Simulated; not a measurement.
# SSe, a composed functional: a self-consistent calculation at fixed positions

Program: an electronic-structure code (development build), plane waves with its own PAW datasets. The cell is a known structure type with other elements put in, then strained and with its atoms displaced. It was generated, and needn't be a real material.

## Input

Lengths are in Å, energies in eV and positions fractional. Keys for the starting density, mixing and convergence are left out.

```yaml
crystal:
  lattice:
    - [-0.018327, 2.835888, 2.882498]
    - [2.895471, -0.034437, 2.898608]
    - [2.83807, 2.794596, 0.022964]
  atoms:
    - { symbol: S, position: [0.013646, 0.941626, 0.049695] }
    - { symbol: Se, position: [0.419423, 0.570796, 0.517252] }
kpoints:
  mp_grid: { grid: [5, 5, 6], shift: [0.5, 0.5, 0.0] }
magnetization:
  spin_polarized: false
scf:
  occupations: { method: fermi_dirac }
  lower_state_search: "off"
hamiltonian:
  pseudopotentials: { kind: paw }
  xc: { exchange: r2scan, correlation: pbesol }
basis:
  ecutwfc: 500
```

## Result

- Free energy: -6390.8969 eV per cell, -3195.4485 eV per atom (its zero depends on the PAW datasets)
- Energy extrapolated to zero smearing: -6390.8673 eV per cell
- Valence electrons: 22
- k-points at the start of the run: 76
- Spin: not polarised

Electrons near each atom are the smooth valence density's integral over a sphere (radii in Å: S 1.32, Se 1.40). The spheres may overlap, only waves up to 11 Å⁻¹ are summed, and the values aren't ionic charges.

| Atom | Electrons |
|---|---|
| S 1 | 5.03 |
| Se 2 | 14.67 |

Long-wave Fourier components of the smooth valence density, as its integral over the cell times exp(-iG·r), in electrons:

| h k l | d, Å | Re | Im |
|---|---|---|---|
| 0 1 0 | 3.346 | -7.58 | 5.98 |
| 1 0 0 | 3.322 | -7.07 | -5.80 |
| 1 1 1 | 3.293 | -8.47 | 0.43 |
| 0 0 1 | 3.258 | -8.53 | 0.33 |
| 1 1 0 | 2.879 | 12.6 | 1.28 |
| 0 1 1 | 2.875 | 11.2 | -5.37 |
| 1 0 1 | 2.832 | 11.8 | 3.14 |
| 1 2 1 | 2.048 | 7.75 | -3.46 |
| 1 -1 0 | 2.045 | 5.32 | 6.07 |
| 2 1 1 | 2.022 | 7.89 | 3.39 |
| 1 0 -1 | 2.021 | 7.17 | 4.69 |
| 0 1 -1 | 2.016 | 7.97 | -2.09 |
| 1 1 2 | 1.991 | 8.49 | -1.49 |
| 0 2 1 | 1.750 | -3.37 | 5.81 |

This state isn't known to be the ground state.
